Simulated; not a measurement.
# Tm2Hg2, r2SCAN: a self-consistent calculation at fixed positions

Program: an electronic-structure code (development build), plane waves with its own PAW datasets. The cell is strained, with displaced atoms. It was generated, and needn't be a real material.

## Input

Lengths are in Å, energies in eV and positions fractional. Keys for the starting density, mixing and convergence are left out.

```yaml
crystal:
  lattice:
    - [3.553078, 0.004403, -3.71793]
    - [-0.065425, 3.392528, -0.069828]
    - [3.567143, -0.135253, 3.731994]
  atoms:
    - { symbol: Tm, position: [0.01838, 0.60059, 0.491437] }
    - { symbol: Tm, position: [0.54396, 0.485829, 0.98118] }
    - { symbol: Hg, position: [0.995535, 0.013407, 0.974084] }
    - { symbol: Hg, position: [0.522675, 0.030343, 0.544761] }
kpoints:
  mp_grid: { grid: [4, 5, 4], shift: [0.0, 0.5, 0.5] }
magnetization:
  spin_polarized: false
scf:
  occupations: { method: fermi_dirac, width: 0.0133 }
  lower_state_search: standard
hamiltonian:
  pseudopotentials: { kind: paw }
  xc: r2scan
basis:
  ecutwfc: 500
```

## Result

- Free energy: -53500.8043 eV per cell, -13375.2011 eV per atom (its zero depends on the PAW datasets)
- Energy extrapolated to zero smearing: -53500.7941 eV per cell
- Valence electrons: 86
- k-points at the start of the run: 40
- Spin: not polarised

Electrons near each atom are the smooth valence density's integral over a sphere (radii in Å: Tm 1.40, Hg 1.40). The spheres may overlap, only waves up to 11 Å⁻¹ are summed, and the values aren't ionic charges.

| Atom | Electrons |
|---|---|
| Tm 1 | 20.94 |
| Tm 2 | 21.00 |
| Hg 3 | 18.82 |
| Hg 4 | 18.85 |

Long-wave Fourier components of the smooth valence density, as the integral over the cell of the density times exp(-iG·r), in electrons:

| h k l | d, Å | Re | Im |
|---|---|---|---|
| 0 0 1 | 5.152 | 0.34 | 8.71 |
| 1 0 0 | 5.137 | 0.78 | 5.98 |
| 1 0 -1 | 3.723 | -4.68 | 9.83 |
| 1 0 1 | 3.558 | -7.35 | 0.63 |
| 0 1 0 | 3.389 | -3.12 | 4.69 |
| 0 1 -1 | 2.905 | -3.81 | -13.4 |
| 1 -1 0 | 2.829 | 0.93 | -12.3 |
| 1 1 0 | 2.829 | 4.44 | 10.8 |
| 0 1 1 | 2.763 | -0.90 | -5.16 |
| 0 0 2 | 2.576 | 47.5 | 2.60 |
| 2 0 0 | 2.569 | 47.1 | -13.2 |
| 1 1 -1 | 2.556 | 44.7 | -17.4 |
| 1 -1 1 | 2.501 | 45.7 | 4.59 |
| 1 -1 -1 | 2.458 | 44.6 | 2.55 |

This state isn't known to be the ground state. Spin polarisation was switched off, and a magnetic state may lie much lower.
